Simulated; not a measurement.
# Ga14Cs2, r2SCAN: a self-consistent calculation at fixed positions

Program: an electronic-structure code (development build), plane waves with its own PAW datasets. The cell is a known structure type with other elements put in, at an estimated volume, with no exact symmetry. It was generated, and needn't be a real material.

## Input

Lengths are in Å, energies in eV and positions fractional. Keys for the starting density, mixing and convergence are left out.

```yaml
crystal:
  lattice:
    - [6.63223686, -0.02981987, -0.01298236]
    - [-3.34194388, 5.80669025, -0.00156426]
    - [-3.34371402, 1.93189834, 9.79012872]
  atoms:
    - { symbol: Ga, position: [0.466462, 0.547202, 0.38098] }
    - { symbol: Ga, position: [0.529413, 0.452701, 0.61872] }
    - { symbol: Ga, position: [0.222652, 0.786429, 0.22874] }
    - { symbol: Ga, position: [0.215258, 0.196848, 0.234039] }
    - { symbol: Ga, position: [0.796153, 0.773813, 0.234541] }
    - { symbol: Ga, position: [0.771143, 0.204474, 0.768372] }
    - { symbol: Ga, position: [0.213224, 0.21916, 0.767484] }
    - { symbol: Ga, position: [0.783236, 0.79763, 0.769806] }
    - { symbol: Ga, position: [0.811007, 0.18919, 0.050336] }
    - { symbol: Ga, position: [0.798706, 0.569088, 0.053856] }
    - { symbol: Ga, position: [0.423921, 0.196914, 0.045787] }
    - { symbol: Ga, position: [0.192469, 0.820448, 0.955949] }
    - { symbol: Ga, position: [0.557875, 0.799464, 0.946335] }
    - { symbol: Ga, position: [0.186436, 0.410472, 0.953941] }
    - { symbol: Cs, position: [0.806836, 0.195481, 0.414584] }
    - { symbol: Cs, position: [0.199256, 0.80503, 0.597583] }
kpoints:
  mp_grid: { grid: [3, 3, 2], shift: [0.5, 0.5, 0.0] }
magnetization:
  spin_polarized: false
scf:
  occupations: { method: cold, width: 0.2907 }
  lower_state_search: "off"
hamiltonian:
  pseudopotentials: { kind: paw }
  xc: r2scan
basis:
  ecutwfc: 500
```

## Result

- Free energy: -64437.3757 eV per cell, -4027.3360 eV per atom (its zero depends on the PAW datasets)
- Energy extrapolated to zero smearing: -64437.3703 eV per cell
- Valence electrons: 200
- k-points at the start of the run: 10
- Spin: not polarised

Electrons near each atom are the smooth valence density's integral over a sphere (radii in Å: Ga 1.40, Cs 1.40). The spheres may overlap, only waves up to 11 Å⁻¹ are summed, and the values aren't ionic charges.

| Atom | Electrons |
|---|---|
| Ga 1 | 12.02 |
| Ga 2 | 12.04 |
| Ga 3 | 11.94 |
| Ga 4 | 11.93 |
| Ga 5 | 11.94 |
| Ga 6 | 11.93 |
| Ga 7 | 11.94 |
| Ga 8 | 11.92 |
| Ga 9 | 12.13 |
| Ga 10 | 12.19 |
| Ga 11 | 12.27 |
| Ga 12 | 12.17 |
| Ga 13 | 12.19 |
| Ga 14 | 12.18 |
| Cs 15 | 6.72 |
| Cs 16 | 6.74 |

Long-wave Fourier components of the smooth valence density, as its integral over the cell times exp(-iG·r), in electrons:

| h k l | d, Å | Re | Im |
|---|---|---|---|
| 0 0 1 | 9.786 | 48.1 | 0.01 |
| 0 1 0 | 5.685 | -4.54 | -1.12 |
| 1 -1 -1 | 5.671 | -3.58 | -1.02 |
| 1 0 0 | 5.622 | -8.83 | -1.37 |
| 0 1 1 | 5.382 | 22.7 | 0.77 |
| 1 -1 0 | 5.373 | 24.5 | -1.11 |
| 1 0 -1 | 5.349 | 19.7 | 0.68 |
| 0 0 2 | 4.893 | -4.47 | -0.65 |
| 0 1 -1 | 4.553 | -0.67 | -2.49 |
| 1 -1 -2 | 4.544 | 2.90 | -0.56 |
| 1 0 1 | 4.508 | 0.54 | -3.05 |
| 0 1 2 | 4.117 | -27.5 | -0.95 |
| 1 -1 1 | 4.114 | -25.3 | -0.81 |
| 1 0 -2 | 4.112 | -24.2 | -0.11 |

This state isn't known to be the ground state.
